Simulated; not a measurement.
# Cs2Sm2Os2Se6, a composed functional: a self-consistent calculation at fixed positions

Program: an electronic-structure code (development build), plane waves with its own PAW datasets. The cell is a known structure type with other elements put in, at an estimated volume. It was generated, and needn't be a real material.

## Input

Lengths are in Å, energies in eV and positions fractional. Keys for the starting density, mixing and convergence are left out.

```yaml
crystal:
  lattice:
    - [4.143812, 0.0, 0.0]
    - [2.071906, -7.66061, 0.0]
    - [0.0, 0.0, -10.752258]
  atoms:
    - { symbol: Cs, position: [0.74314, 0.51372, 0.75] }
    - { symbol: Cs, position: [0.25686, 0.48628, 0.25] }
    - { symbol: Sm, position: [0.0, 0.0, 0.0] }
    - { symbol: Sm, position: [0.0, 0.0, 0.5] }
    - { symbol: Os, position: [0.45454, 0.09092, 0.75] }
    - { symbol: Os, position: [0.54546, 0.90908, 0.25] }
    - { symbol: Se, position: [0.37724, 0.24552, 0.95436] }
    - { symbol: Se, position: [0.62276, 0.75448, 0.45436] }
    - { symbol: Se, position: [0.62276, 0.75448, 0.04564] }
    - { symbol: Se, position: [0.37724, 0.24552, 0.54564] }
    - { symbol: Se, position: [0.06078, 0.87844, 0.75] }
    - { symbol: Se, position: [0.93922, 0.12156, 0.25] }
kpoints:
  mp_grid: { grid: [5, 3, 2], shift: [0.0, 0.5, 0.0] }
magnetization:
  spin_polarized: false
scf:
  occupations: { method: fermi_dirac }
  lower_state_search: "off"
hamiltonian:
  pseudopotentials: { kind: paw }
  xc: { exchange: slater, correlation: pbe }
basis:
  ecutwfc: 420
```

## Result

- Free energy: -80969.5583 eV per cell, -6747.4632 eV per atom (its zero depends on the PAW datasets)
- Energy extrapolated to zero smearing: -80968.7855 eV per cell
- Valence electrons: 178
- k-points at the start of the run: 16
- Spin: not polarised

Electrons near each atom are the smooth valence density's integral over a sphere (radii in Å: Cs 1.40, Sm 1.40, Os 1.40, Se 1.40). The spheres may overlap, only waves up to 11 Å⁻¹ are summed, and the values aren't ionic charges.

| Atom | Electrons |
|---|---|
| Cs 1 | 6.66 |
| Cs 2 | 6.66 |
| Sm 3 | 13.75 |
| Sm 4 | 13.75 |
| Os 5 | 14.59 |
| Os 6 | 14.59 |
| Se 7 | 15.03 |
| Se 8 | 15.03 |
| Se 9 | 15.03 |
| Se 10 | 15.03 |
| Se 11 | 15.00 |
| Se 12 | 15.00 |

Long-wave Fourier components of the smooth valence density, as its integral over the cell times exp(-iG·r), in electrons:

| h k l | d, Å | Re | Im |
|---|---|---|---|
| 0 1 0 | 7.661 | 61.5 | 0.00 |
| 0 1 1 | 6.239 | 10.3 | 0.00 |
| 0 1 -1 | 6.239 | -10.3 | 0.00 |
| 0 0 2 | 5.376 | 6.03 | 0.00 |
| 0 1 2 | 4.401 | -4.62 | 0.00 |
| 0 1 -2 | 4.401 | -4.62 | 0.00 |
| 1 0 0 | 4.000 | -13.4 | 0.00 |
| 1 1 0 | 4.000 | -13.4 | 0.00 |
| 0 2 0 | 3.830 | -9.54 | 0.00 |
| 1 0 1 | 3.749 | 16.4 | 0.00 |
| 1 0 -1 | 3.749 | -16.4 | 0.00 |
| 1 1 1 | 3.749 | -16.4 | 0.00 |
| 1 1 -1 | 3.749 | 16.4 | 0.00 |
| 0 2 1 | 3.608 | -2.72 | 0.00 |

This state isn't known to be the ground state.
